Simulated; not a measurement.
# CdNi3N, r2SCAN with spin-orbit coupling: a self-consistent calculation at fixed positions

Program: an electronic-structure code (development build), plane waves with its own PAW datasets. The cell matches entry 1563188 of the Crystallography Open Database, at 1.028 times its volume per atom.

## Input

Lengths are in Å, energies in eV and positions fractional. Keys for the starting density, mixing and convergence are left out.

```yaml
crystal:
  lattice:
    - [3.883581, 0.0, 0.0]
    - [0.0, 3.883581, 0.0]
    - [0.0, 0.0, 3.883581]
  atoms:
    - { symbol: Cd, position: [0.0, 0.0, 0.0] }
    - { symbol: Ni, position: [0.0, 0.5, 0.5] }
    - { symbol: Ni, position: [0.5, 0.0, 0.5] }
    - { symbol: Ni, position: [0.5, 0.5, 0.0] }
    - { symbol: "N", position: [0.5, 0.5, 0.5] }
kpoints:
  mp_grid: { grid: [5, 5, 5], shift: [0.0, 0.0, 0.0] }
magnetization:
  noncollinear: true
  spin_orbit: true
scf:
  occupations: { method: fermi_dirac, width: 0.0125 }
hamiltonian:
  pseudopotentials: { kind: paw_fr }
  xc: r2scan
basis:
  ecutwfc: 500
```

## Result

- Free energy: -26176.6001 eV per cell, -5235.3200 eV per atom (its zero depends on the PAW datasets)
- Energy extrapolated to zero smearing: -26176.5994 eV per cell
- Valence electrons: 79
- k-points at the start of the run: 10
- Spin: spinor wavefunctions, with every site's spin moment under 0.01 μB

Electrons near each atom are the smooth valence density's integral over a sphere (radii in Å: Cd 1.40, Ni 1.38, N 1.02). The spheres may overlap, only waves up to 11 Å⁻¹ are summed, and the values aren't ionic charges.

| Atom | Electrons |
|---|---|
| Cd 1 | 18.91 |
| Ni 2 | 18.02 |
| Ni 3 | 18.02 |
| Ni 4 | 18.02 |
| N 5 | 5.02 |

Long-wave Fourier components of the smooth valence density, as its integral over the cell times exp(-iG·r), in electrons:

| h k l | d, Å | Re | Im |
|---|---|---|---|
| 0 0 1 | 3.884 | -3.42 | 0.00 |
| 0 1 0 | 3.884 | -3.42 | 0.00 |
| 1 0 0 | 3.884 | -3.42 | 0.00 |
| 0 1 1 | 2.746 | 2.62 | 0.00 |
| 0 1 -1 | 2.746 | 2.62 | 0.00 |
| 1 0 1 | 2.746 | 2.62 | 0.00 |
| 1 0 -1 | 2.746 | 2.62 | 0.00 |
| 1 1 0 | 2.746 | 2.62 | 0.00 |
| 1 -1 0 | 2.746 | 2.62 | 0.00 |
| 1 1 1 | 2.242 | 42.5 | 0.00 |
| 1 1 -1 | 2.242 | 42.5 | 0.00 |
| 1 -1 1 | 2.242 | 42.5 | 0.00 |
| 1 -1 -1 | 2.242 | 42.5 | 0.00 |
| 0 0 2 | 1.942 | 41.6 | 0.00 |

This state isn't known to be the ground state.
